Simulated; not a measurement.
# BeWO6Sr2, a composed functional: a self-consistent calculation at fixed positions

Program: an electronic-structure code (development build), plane waves with its own PAW datasets. The cell is a known structure type with other elements put in, at an estimated volume. It was generated, and needn't be a real material.

## Input

Lengths are in Å, energies in eV and positions fractional. Keys for the starting density, mixing and convergence are left out.

```yaml
crystal:
  lattice:
    - [0.0, 3.976426, 3.976426]
    - [3.976426, 0.0, 3.976426]
    - [3.976426, 3.976426, 0.0]
  atoms:
    - { symbol: Be, position: [0.5, 0.5, 0.5] }
    - { symbol: W, position: [0.0, 0.0, 0.0] }
    - { symbol: O, position: [0.725, 0.275, 0.275] }
    - { symbol: O, position: [0.275, 0.725, 0.275] }
    - { symbol: O, position: [0.275, 0.725, 0.725] }
    - { symbol: O, position: [0.725, 0.275, 0.725] }
    - { symbol: O, position: [0.275, 0.275, 0.725] }
    - { symbol: O, position: [0.725, 0.725, 0.275] }
    - { symbol: Sr, position: [0.25, 0.25, 0.25] }
    - { symbol: Sr, position: [0.75, 0.75, 0.75] }
kpoints:
  mp_grid: { grid: [4, 4, 4], shift: [0.0, 0.0, 0.0] }
magnetization:
  spin_polarized: false
scf:
  occupations: { method: cold, width: 0.0292 }
  lower_state_search: "off"
hamiltonian:
  pseudopotentials: { kind: paw }
  xc:
    exchange: { pbe: { weight: 1.0, kappa: 1.136, mu: 0.1007 } }
    correlation: pbe
basis:
  ecutwfc: 420
```

## Result

- Free energy: -20593.1386 eV per cell, -2059.3139 eV per atom (its zero depends on the PAW datasets)
- Energy extrapolated to zero smearing: -20593.1386 eV per cell
- Valence electrons: 72
- k-points at the start of the run: 8
- Spin: not polarised

Electrons near each atom are the smooth valence density's integral over a sphere (radii in Å: Be 1.31, W 1.40, O 0.95, Sr 1.40). The spheres may overlap, only waves up to 11 Å⁻¹ are summed, and the values aren't ionic charges.

| Atom | Electrons |
|---|---|
| Be 1 | 3.57 |
| W 2 | 12.03 |
| O 3 | 5.57 |
| O 4 | 5.57 |
| O 5 | 5.57 |
| O 6 | 5.57 |
| O 7 | 5.57 |
| O 8 | 5.57 |
| Sr 9 | 8.02 |
| Sr 10 | 8.02 |

Long-wave Fourier components of the smooth valence density, as its integral over the cell times exp(-iG·r), in electrons:

| h k l | d, Å | Re | Im |
|---|---|---|---|
| 1 1 1 | 4.592 | 3.96 | 0.00 |
| 0 0 1 | 4.592 | 3.96 | 0.00 |
| 0 1 0 | 4.592 | 3.96 | 0.00 |
| 1 0 0 | 4.592 | 3.96 | 0.00 |
| 0 1 1 | 3.976 | 8.49 | 0.00 |
| 1 0 1 | 3.976 | 8.49 | 0.00 |
| 1 1 0 | 3.976 | 8.49 | 0.00 |
| 1 1 2 | 2.812 | 7.74 | 0.00 |
| 1 -1 0 | 2.812 | 7.74 | 0.00 |
| 0 1 -1 | 2.812 | 7.74 | 0.00 |
| 1 0 -1 | 2.812 | 7.74 | 0.00 |
| 1 2 1 | 2.812 | 7.74 | 0.00 |
| 2 1 1 | 2.812 | 7.74 | 0.00 |
| 0 1 2 | 2.398 | 6.14 | 0.00 |

This state isn't known to be the ground state.
